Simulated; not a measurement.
# Y4Mo2B3C2, r2SCAN: a self-consistent calculation at fixed positions

Program: an electronic-structure code (development build), plane waves with its own PAW datasets. The cell is a crystal's, with a point defect. It was generated, and needn't be a real material.

## Input

Lengths are in Å, energies in eV and positions fractional. Keys for the starting density, mixing and convergence are left out.

```yaml
crystal:
  lattice:
    - [6.376698, 0.001208, 0.008444]
    - [0.001208, 6.408068, -0.026562]
    - [0.005096, -0.016032, 3.798697]
  atoms:
    - { symbol: "Y", position: [0.193035, 0.671338, 0.449412] }
    - { symbol: "Y", position: [0.366048, 0.179562, 0.445414] }
    - { symbol: "Y", position: [0.852417, 0.355371, 0.486169] }
    - { symbol: "Y", position: [0.688282, 0.836657, 0.526167] }
    - { symbol: Mo, position: [0.002978, 0.995776, 0.987838] }
    - { symbol: Mo, position: [0.507622, 0.523008, 0.997583] }
    - { symbol: B, position: [0.631228, 0.14037, 0.994603] }
    - { symbol: B, position: [0.861994, 0.653309, 0.99067] }
    - { symbol: B, position: [0.124473, 0.398696, 0.000148] }
    - { symbol: C, position: [0.980175, 0.988641, 0.49024] }
    - { symbol: C, position: [0.492429, 0.507864, 0.540791] }
kpoints:
  mp_grid: { grid: [3, 3, 5], shift: [0.5, 0.0, 0.5] }
magnetization:
  spin_polarized: false
scf:
  occupations: { method: fermi_dirac }
  lower_state_search: "off"
hamiltonian:
  pseudopotentials: { kind: paw }
  xc: r2scan
basis:
  ecutwfc: 500
```

## Result

- Free energy: -26343.9405 eV per cell, -2394.9037 eV per atom (its zero depends on the PAW datasets)
- Energy extrapolated to zero smearing: -26343.8542 eV per cell
- Valence electrons: 89
- k-points at the start of the run: 23
- Spin: not polarised

Electrons near each atom are the smooth valence density's integral over a sphere (radii in Å: Y 1.40, Mo 1.40, B 1.15, C 1.06). The spheres may overlap, only waves up to 11 Å⁻¹ are summed, and the values aren't ionic charges.

| Atom | Electrons |
|---|---|
| Y 1 | 9.34 |
| Y 2 | 9.20 |
| Y 3 | 9.20 |
| Y 4 | 9.46 |
| Mo 5 | 13.30 |
| Mo 6 | 13.50 |
| B 7 | 2.64 |
| B 8 | 2.79 |
| B 9 | 2.66 |
| C 10 | 4.28 |
| C 11 | 4.46 |

Long-wave Fourier components of the smooth valence density, as its integral over the cell times exp(-iG·r), in electrons:

| h k l | d, Å | Re | Im |
|---|---|---|---|
| 0 1 0 | 6.408 | -3.19 | 1.46 |
| 1 0 0 | 6.377 | 0.94 | 3.17 |
| 1 1 0 | 4.521 | 15.4 | 3.31 |
| 1 -1 0 | 4.519 | 18.0 | 1.02 |
| 0 0 1 | 3.799 | -7.13 | -2.24 |
| 0 1 -1 | 3.280 | 1.30 | -0.47 |
| 1 0 1 | 3.267 | -2.46 | 0.21 |
| 1 0 -1 | 3.260 | 5.04 | 0.91 |
| 0 1 1 | 3.256 | -1.77 | 0.53 |
| 0 2 0 | 3.204 | 10.0 | -1.93 |
| 2 0 0 | 3.188 | 10.5 | 1.59 |
| 1 -1 1 | 2.919 | 12.0 | 2.79 |
| 1 1 -1 | 2.914 | 11.6 | -1.94 |
| 1 1 1 | 2.902 | 13.8 | -0.42 |

This state isn't known to be the ground state.
